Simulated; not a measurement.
# NiYbO2, PBEsol: a self-consistent calculation at fixed positions

Program: an electronic-structure code (development build), plane waves with its own PAW datasets. The cell is a known structure type with other elements put in, at an estimated volume. It was generated, and needn't be a real material.

## Input

Lengths are in Å, energies in eV and positions fractional. Keys for the starting density, mixing and convergence are left out.

```yaml
crystal:
  lattice:
    - [3.235421, 0.0, 0.0]
    - [-1.61771, 2.801959, 0.0]
    - [-1.61771, 0.933983, 5.825418]
  atoms:
    - { symbol: Ni, position: [0.0, 0.0, 0.0] }
    - { symbol: Yb, position: [0.5, 0.5, 0.5] }
    - { symbol: O, position: [0.1091, 0.8909, 0.3273] }
    - { symbol: O, position: [0.8909, 0.1091, 0.6727] }
kpoints:
  mp_grid: { grid: [6, 6, 3], shift: [0.5, 0.5, 0.0] }
magnetization:
  spin_polarized: false
scf:
  occupations: { method: fermi_dirac }
  lower_state_search: "off"
hamiltonian:
  pseudopotentials: { kind: paw }
  xc: pbesol
basis:
  ecutwfc: 420
```

## Result

- Free energy: -20605.2021 eV per cell, -5151.3005 eV per atom (its zero depends on the PAW datasets)
- Energy extrapolated to zero smearing: -20605.0582 eV per cell
- Valence electrons: 54
- k-points at the start of the run: 33
- Spin: not polarised

Electrons near each atom are the smooth valence density's integral over a sphere (radii in Å: Ni 1.38, Yb 1.40, O 0.95). The spheres may overlap, only waves up to 11 Å⁻¹ are summed, and the values aren't ionic charges.

| Atom | Electrons |
|---|---|
| Ni 1 | 17.56 |
| Yb 2 | 22.69 |
| O 3 | 5.77 |
| O 4 | 5.77 |

Long-wave Fourier components of the smooth valence density, as its integral over the cell times exp(-iG·r), in electrons:

| h k l | d, Å | Re | Im |
|---|---|---|---|
| 0 0 1 | 5.825 | -9.93 | 0.00 |
| 0 0 2 | 2.913 | 24.6 | 0.00 |
| 1 0 0 | 2.767 | 3.97 | 0.00 |
| 1 -1 -1 | 2.767 | 3.97 | 0.00 |
| 0 1 0 | 2.767 | 3.97 | 0.00 |
| 1 0 -1 | 2.668 | 29.5 | 0.00 |
| 1 -1 0 | 2.668 | 29.5 | 0.00 |
| 0 1 1 | 2.668 | 29.5 | 0.00 |
| 0 1 -1 | 2.359 | 18.9 | 0.00 |
| 1 0 1 | 2.359 | 18.9 | 0.00 |
| 1 -1 -2 | 2.359 | 18.9 | 0.00 |
| 1 -1 1 | 2.186 | -8.22 | 0.00 |
| 0 1 2 | 2.186 | -8.22 | 0.00 |
| 1 0 -2 | 2.186 | -8.22 | 0.00 |

This state isn't known to be the ground state.
